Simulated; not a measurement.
# Mn10C4, LDA +U: a self-consistent calculation at fixed positions

Program: an electronic-structure code (development build), plane waves with its own PAW datasets. The cell is strained, with displaced atoms. It was generated, and needn't be a real material.

## Input

Lengths are in Å, energies in eV and positions fractional. Keys for the starting density, mixing and convergence are left out.

```yaml
crystal:
  lattice:
    - [-0.001791, 4.478749, -0.014777]
    - [5.895422, -2.241654, -0.006565]
    - [0.703507, 0.016006, -5.038567]
  atoms:
    - { symbol: Mn, position: [0.244693, 0.245023, 0.579773] }
    - { symbol: Mn, position: [0.999686, 0.835319, 0.936071] }
    - { symbol: Mn, position: [0.783811, 0.807955, 0.428883] }
    - { symbol: Mn, position: [0.970846, 0.181884, 0.069883] }
    - { symbol: Mn, position: [0.837894, 0.444017, 0.688411] }
    - { symbol: Mn, position: [0.411802, 0.578095, 0.785279] }
    - { symbol: Mn, position: [0.207428, 0.546776, 0.274168] }
    - { symbol: Mn, position: [0.606814, 0.453116, 0.214408] }
    - { symbol: Mn, position: [0.580894, 0.998544, 0.772547] }
    - { symbol: Mn, position: [0.379056, 0.013601, 0.250672] }
    - { symbol: C, position: [0.43291, 0.2384, 0.930151] }
    - { symbol: C, position: [0.206168, 0.780194, 0.565623] }
    - { symbol: C, position: [0.615439, 0.797138, 0.059493] }
    - { symbol: C, position: [0.825398, 0.199814, 0.445477] }
kpoints:
  mp_grid: { grid: [4, 3, 4], shift: [0.0, 0.0, 0.5] }
magnetization:
  spin_polarized: false
scf:
  occupations: { method: fermi_dirac }
  lower_state_search: "off"
hamiltonian:
  pseudopotentials: { kind: paw }
  xc: lda
  hubbard:
    projectors: all-electron-ortho-atomic
    sites: [{ species: Mn, l: d, u_eff: 3.22 }]
basis:
  ecutwfc: 420
```

## Result

- Free energy: -39345.3270 eV per cell, -2810.3805 eV per atom (its zero depends on the PAW datasets)
- Energy extrapolated to zero smearing: -39345.0358 eV per cell
- Valence electrons: 166
- k-points at the start of the run: 24
- Spin: not polarised

Electrons near each atom are the smooth valence density's integral over a sphere (radii in Å: Mn 1.40, C 1.06). The spheres may overlap, only waves up to 11 Å⁻¹ are summed, and the values aren't ionic charges.

| Atom | Electrons |
|---|---|
| Mn 1 | 15.46 |
| Mn 2 | 15.45 |
| Mn 3 | 15.16 |
| Mn 4 | 15.22 |
| Mn 5 | 15.25 |
| Mn 6 | 15.43 |
| Mn 7 | 15.34 |
| Mn 8 | 15.41 |
| Mn 9 | 15.78 |
| Mn 10 | 15.45 |
| C 11 | 3.97 |
| C 12 | 3.84 |
| C 13 | 4.22 |
| C 14 | 3.87 |

Eigenvalues of the Hubbard occupation matrices (for one spin):

- Mn 1 3d: 0.51 0.53 0.62 0.64 0.68
- Mn 2 3d: 0.51 0.52 0.60 0.67 0.69
- Mn 3 3d: 0.50 0.57 0.60 0.63 0.68
- Mn 4 3d: 0.52 0.56 0.61 0.63 0.64
- Mn 5 3d: 0.51 0.58 0.60 0.62 0.67
- Mn 6 3d: 0.48 0.58 0.61 0.64 0.67
- Mn 7 3d: 0.52 0.54 0.58 0.65 0.69
- Mn 8 3d: 0.51 0.56 0.60 0.63 0.68
- Mn 9 3d: 0.53 0.56 0.60 0.62 0.67
- Mn 10 3d: 0.54 0.56 0.59 0.62 0.66

Long-wave Fourier components of the smooth valence density, as its integral over the cell times exp(-iG·r), in electrons:

| h k l | d, Å | Re | Im |
|---|---|---|---|
| 0 1 0 | 5.836 | -2.78 | -0.91 |
| 0 0 1 | 5.037 | 1.19 | -0.32 |
| 1 -1 0 | 4.184 | 9.41 | 4.16 |
| 1 0 0 | 4.179 | -5.41 | -0.16 |
| 0 1 1 | 4.110 | 7.87 | 1.56 |
| 0 1 -1 | 3.573 | 8.73 | 1.44 |
| 1 0 1 | 3.309 | -2.20 | 0.28 |
| 1 -1 -1 | 3.291 | 3.52 | 4.69 |
| 1 -1 1 | 3.150 | -5.45 | -2.86 |
| 1 0 -1 | 3.131 | 10.3 | 2.88 |
| 1 -2 0 | 2.940 | -7.63 | -7.39 |
| 1 1 0 | 2.935 | -5.37 | 1.62 |
| 0 2 0 | 2.918 | 13.6 | 4.48 |
| 0 2 1 | 2.695 | 1.82 | -9.72 |

This state isn't known to be the ground state.
